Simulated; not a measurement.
# Ta8Co4, PBE: a self-consistent calculation at fixed positions

Program: an electronic-structure code (development build), plane waves with its own PAW datasets. The cell is strained, with displaced atoms. It was generated, and needn't be a real material.

## Input

Lengths are in Å, energies in eV and positions fractional. Keys for the starting density, mixing and convergence are left out.

```yaml
crystal:
  lattice:
    - [5.277603, 0.070124, 0.039816]
    - [-2.578072, 4.735468, 0.169506]
    - [0.079462, 0.436499, 10.000432]
  atoms:
    - { symbol: Ta, position: [0.353519, 0.018542, 0.017477] }
    - { symbol: Ta, position: [0.703987, 0.703015, 0.017422] }
    - { symbol: Ta, position: [0.942986, 0.330315, 0.983822] }
    - { symbol: Ta, position: [0.689565, 0.986736, 0.466228] }
    - { symbol: Ta, position: [0.309514, 0.328944, 0.47747] }
    - { symbol: Ta, position: [0.021004, 0.694985, 0.495186] }
    - { symbol: Ta, position: [0.981116, 0.981755, 0.235857] }
    - { symbol: Ta, position: [0.053004, 0.06584, 0.735296] }
    - { symbol: Co, position: [0.359295, 0.68606, 0.245082] }
    - { symbol: Co, position: [0.329556, 0.69668, 0.771718] }
    - { symbol: Co, position: [0.639496, 0.289534, 0.277933] }
    - { symbol: Co, position: [0.645902, 0.349564, 0.743956] }
kpoints:
  mp_grid: { grid: [4, 4, 2], shift: [0.5, 0.0, 0.5] }
magnetization:
  spin_polarized: false
scf:
  occupations: { method: fermi_dirac }
  lower_state_search: "off"
hamiltonian:
  pseudopotentials: { kind: paw }
  xc: pbe
basis:
  ecutwfc: 420
```

## Result

- Free energy: -99952.6229 eV per cell, -8329.3852 eV per atom (its zero depends on the PAW datasets)
- Energy extrapolated to zero smearing: -99952.2839 eV per cell
- Valence electrons: 172
- k-points at the start of the run: 16
- Spin: not polarised

Electrons near each atom are the smooth valence density's integral over a sphere (radii in Å: Ta 1.40, Co 1.39). The spheres may overlap, only waves up to 11 Å⁻¹ are summed, and the values aren't ionic charges.

| Atom | Electrons |
|---|---|
| Ta 1 | 10.99 |
| Ta 2 | 10.99 |
| Ta 3 | 10.96 |
| Ta 4 | 11.08 |
| Ta 5 | 10.99 |
| Ta 6 | 10.92 |
| Ta 7 | 11.07 |
| Ta 8 | 10.81 |
| Co 9 | 16.32 |
| Co 10 | 16.13 |
| Co 11 | 16.38 |
| Co 12 | 16.17 |

Long-wave Fourier components of the smooth valence density, as its integral over the cell times exp(-iG·r), in electrons:

| h k l | d, Å | Re | Im |
|---|---|---|---|
| 0 0 1 | 9.975 | -0.60 | -5.97 |
| 0 0 2 | 4.987 | -20.9 | 8.76 |
| 0 1 0 | 4.757 | -0.80 | -0.43 |
| 1 0 0 | 4.664 | -13.7 | 0.36 |
| 1 -1 0 | 4.566 | -11.2 | -1.52 |
| 0 1 1 | 4.439 | 4.07 | -3.32 |
| 1 0 1 | 4.313 | 4.07 | 6.70 |
| 1 -1 -1 | 4.196 | -8.64 | 1.44 |
| 0 1 -1 | 4.161 | -2.60 | 11.0 |
| 1 0 -1 | 4.141 | -6.48 | -2.89 |
| 1 -1 1 | 4.109 | -0.33 | 0.43 |
| 0 1 2 | 3.594 | 13.4 | -2.35 |
| 1 0 2 | 3.500 | 17.6 | 0.71 |
| 1 -1 -2 | 3.415 | 15.5 | 8.37 |

This state isn't known to be the ground state.
